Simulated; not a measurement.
# Ho2B4C4, PBE +U: a self-consistent calculation at fixed positions

Program: an electronic-structure code (development build), plane waves with its own PAW datasets. The cell is a slab in vacuum. It was generated, and needn't be a real material.

## Input

Lengths are in Å, energies in eV and positions fractional. Keys for the starting density, mixing and convergence are left out.

```yaml
crystal:
  lattice:
    - [3.554904, 0.0, 0.0]
    - [-0.051645, 5.401905, 0.0]
    - [0.0, 0.0, 16.228674]
  atoms:
    - { symbol: Ho, position: [0.995036, 0.017995, 0.304141], spin: 4.0 }
    - { symbol: Ho, position: [0.025547, 0.50639, 0.137513], spin: 4.0 }
    - { symbol: B, position: [0.54567, 0.883473, 0.095189] }
    - { symbol: B, position: [0.542198, 0.333253, 0.030308] }
    - { symbol: B, position: [0.45602, 0.158594, 0.188589] }
    - { symbol: B, position: [0.500712, 0.644176, 0.25973] }
    - { symbol: C, position: [0.503108, 0.696722, 0.034711] }
    - { symbol: C, position: [0.478778, 0.155535, 0.096032] }
    - { symbol: C, position: [0.488201, 0.321605, 0.25133] }
    - { symbol: C, position: [0.530154, 0.816367, 0.195225] }
kpoints:
  mp_grid: { grid: [5, 4, 1], shift: [0.0, 0.5, 0.0] }
magnetization:
  spin_polarized: true
scf:
  occupations: { method: fermi_dirac, width: 0.0493 }
hamiltonian:
  pseudopotentials: { kind: paw }
  xc: pbe
  hubbard:
    projectors: all-electron-ortho-atomic
    sites: [{ species: Ho, l: f, u_eff: 2.2 }]
basis:
  ecutwfc: 420
```

## Result

- Free energy: -24259.4752 eV per cell, -2425.9475 eV per atom (its zero depends on the PAW datasets)
- Energy extrapolated to zero smearing: -24259.4522 eV per cell
- Valence electrons: 70
- k-points at the start of the run: 10
- Spin: collinear
- Total spin moment of the cell: about 7.5 μB

Electrons near each atom are the smooth valence density's integral over a sphere (radii in Å: Ho 1.40, B 1.15, C 1.06). The spheres may overlap, only waves up to 11 Å⁻¹ are summed, and the values aren't ionic charges. The spin moments are the program's own, from other spheres that don't overlap.

| Atom | Electrons | Spin moment, μB |
|---|---|---|
| Ho 1 | 18.90 | 3.51 |
| Ho 2 | 18.93 | 3.82 |
| B 3 | 4.00 | 0.01 |
| B 4 | 2.94 | 0.07 |
| B 5 | 4.08 | 0.01 |
| B 6 | 3.37 | 0.02 |
| C 7 | 3.77 | -0.16 |
| C 8 | 4.52 | -0.02 |
| C 9 | 4.16 | 0.01 |
| C 10 | 4.22 | -0.01 |

Long-wave Fourier components of the smooth valence density, as its integral over the cell times exp(-iG·r), in electrons:

| h k l | d, Å | Re | Im |
|---|---|---|---|
| 0 0 1 | 16.229 | 21.2 | -53.6 |
| 0 0 2 | 8.114 | -21.3 | -19.4 |
| 0 0 3 | 5.410 | -1.09 | -0.23 |
| 0 1 0 | 5.402 | 0.85 | -1.27 |
| 0 1 1 | 5.125 | -17.1 | -2.62 |
| 0 1 -1 | 5.125 | -13.3 | 5.66 |
| 0 1 2 | 4.497 | -8.54 | 25.0 |
| 0 1 -2 | 4.497 | -11.8 | -20.3 |
| 0 0 4 | 4.057 | -6.55 | -13.7 |
| 0 1 3 | 3.822 | 23.5 | 11.7 |
| 0 1 -3 | 3.822 | 20.7 | -14.5 |
| 1 0 0 | 3.555 | 11.9 | -1.52 |
| 1 0 1 | 3.472 | -5.75 | -14.2 |
| 1 0 -1 | 3.472 | -2.99 | 11.8 |

This state isn't known to be the ground state. An open f shell has many self-consistent states, and a run often ends in a higher one.
